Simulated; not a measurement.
# S4Li2Nb2, r2SCAN: a self-consistent calculation at fixed positions

Program: an electronic-structure code (development build), plane waves with its own PAW datasets. The cell is strained, with displaced atoms. It was generated, and needn't be a real material.

## Input

Lengths are in Å, energies in eV and positions fractional. Keys for the starting density, mixing and convergence are left out.

```yaml
crystal:
  lattice:
    - [1.671684, 2.889698, -0.039492]
    - [-1.645449, 2.874551, -0.028344]
    - [-0.043175, -0.151676, 12.546284]
  atoms:
    - { symbol: S, position: [0.355233, 0.249067, 0.125819] }
    - { symbol: S, position: [0.675984, 0.744876, 0.615944] }
    - { symbol: S, position: [0.243566, 0.315166, 0.373358] }
    - { symbol: S, position: [0.710868, 0.512298, 0.902125] }
    - { symbol: Li, position: [0.008643, 0.938742, 0.997089] }
    - { symbol: Li, position: [0.00563, 0.86802, 0.493621] }
    - { symbol: Nb, position: [0.012417, 0.98111, 0.232356] }
    - { symbol: Nb, position: [0.873933, 0.100001, 0.728722] }
kpoints:
  mp_grid: { grid: [6, 6, 2], shift: [0.0, 0.5, 0.0] }
magnetization:
  spin_polarized: false
scf:
  occupations: { method: fermi_dirac }
  lower_state_search: "off"
hamiltonian:
  pseudopotentials: { kind: paw }
  xc: r2scan
basis:
  ecutwfc: 500
```

## Result

- Free energy: -13167.7475 eV per cell, -1645.9684 eV per atom (its zero depends on the PAW datasets)
- Energy extrapolated to zero smearing: -13167.7191 eV per cell
- Valence electrons: 56
- k-points at the start of the run: 36
- Spin: not polarised

Electrons near each atom are the smooth valence density's integral over a sphere (radii in Å: S 1.32, Li 1.40, Nb 1.40). The spheres may overlap, only waves up to 11 Å⁻¹ are summed, and the values aren't ionic charges.

| Atom | Electrons |
|---|---|
| S 1 | 5.84 |
| S 2 | 5.89 |
| S 3 | 5.53 |
| S 4 | 5.44 |
| Li 5 | 3.54 |
| Li 6 | 3.42 |
| Nb 7 | 11.68 |
| Nb 8 | 11.57 |

Long-wave Fourier components of the smooth valence density, as the integral over the cell of the density times exp(-iG·r), in electrons:

| h k l | d, Å | Re | Im |
|---|---|---|---|
| 0 0 1 | 12.543 | 0.18 | -1.14 |
| 0 0 2 | 6.272 | -14.0 | -5.14 |
| 0 0 3 | 4.181 | 1.89 | 1.78 |
| 0 0 4 | 3.136 | 5.47 | 8.44 |
| 1 0 0 | 2.886 | 11.6 | 4.12 |
| 1 1 0 | 2.881 | 9.74 | 2.04 |
| 0 1 0 | 2.864 | 10.9 | -3.04 |
| 1 0 -1 | 2.824 | 10.0 | 1.86 |
| 1 1 -1 | 2.823 | -0.47 | -3.13 |
| 1 0 1 | 2.802 | -11.2 | -2.05 |
| 0 1 -1 | 2.796 | -0.33 | 0.10 |
| 1 1 1 | 2.794 | 5.32 | 0.16 |
| 0 1 1 | 2.788 | -1.11 | -3.86 |
| 1 1 -2 | 2.642 | -9.98 | 0.65 |

This state isn't known to be the ground state.
